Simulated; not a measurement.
# Mn3NiN, r2SCAN: a self-consistent calculation at fixed positions

Program: an electronic-structure code (development build), plane waves with its own PAW datasets. The cell is a crystal's, with a point defect. It was generated, and needn't be a real material.

## Input

Lengths are in Å, energies in eV and positions fractional. Keys for the starting density, mixing and convergence are left out.

```yaml
crystal:
  lattice:
    - [3.809497, 0.05088, 0.0896]
    - [0.05088, 3.789493, -0.041181]
    - [0.0896, -0.041181, 3.982006]
  atoms:
    - { symbol: Mn, position: [0.976834, 0.001109, 0.009327] }
    - { symbol: Ni, position: [0.998608, 0.512057, 0.50455] }
    - { symbol: Mn, position: [0.510174, 0.979538, 0.510596] }
    - { symbol: Mn, position: [0.515246, 0.514893, 0.97409] }
    - { symbol: "N", position: [0.500425, 0.475503, 0.508148] }
kpoints:
  mp_grid: { grid: [5, 5, 5], shift: [0.5, 0.0, 0.5] }
magnetization:
  spin_polarized: false
scf:
  occupations: { method: fermi_dirac }
  lower_state_search: "off"
hamiltonian:
  pseudopotentials: { kind: paw }
  xc: r2scan
basis:
  ecutwfc: 500
```

## Result

- Free energy: -17939.1251 eV per cell, -3587.8250 eV per atom (its zero depends on the PAW datasets)
- Energy extrapolated to zero smearing: -17938.9600 eV per cell
- Valence electrons: 68
- k-points at the start of the run: 63
- Spin: not polarised

Electrons near each atom are the smooth valence density's integral over a sphere (radii in Å: Mn 1.40, Ni 1.38, N 1.02). The spheres may overlap, only waves up to 11 Å⁻¹ are summed, and the values aren't ionic charges.

| Atom | Electrons |
|---|---|
| Mn 1 | 14.36 |
| Ni 2 | 18.16 |
| Mn 3 | 15.17 |
| Mn 4 | 14.94 |
| N 5 | 5.20 |

Long-wave Fourier components of the smooth valence density, as the integral over the cell of the density times exp(-iG·r), in electrons:

| h k l | d, Å | Re | Im |
|---|---|---|---|
| 0 0 1 | 3.978 | -7.22 | 2.70 |
| 1 0 0 | 3.805 | -0.68 | 3.77 |
| 0 1 0 | 3.788 | -6.93 | 3.11 |
| 1 0 1 | 2.816 | -0.23 | -1.01 |
| 0 1 -1 | 2.774 | 6.69 | 1.16 |
| 1 1 0 | 2.722 | -0.49 | 0.23 |
| 0 1 1 | 2.713 | 6.14 | -2.95 |
| 1 0 -1 | 2.688 | -0.13 | 4.18 |
| 1 -1 0 | 2.648 | -0.24 | 1.72 |
| 1 1 1 | 2.265 | 34.1 | -0.91 |
| 1 -1 1 | 2.255 | 33.6 | 1.16 |
| 1 1 -1 | 2.229 | 33.0 | -1.12 |
| 1 -1 -1 | 2.158 | 32.4 | 0.84 |
| 0 0 2 | 1.989 | 34.2 | -0.23 |

This state isn't known to be the ground state. Spin polarisation was switched off, and a magnetic state may lie much lower.
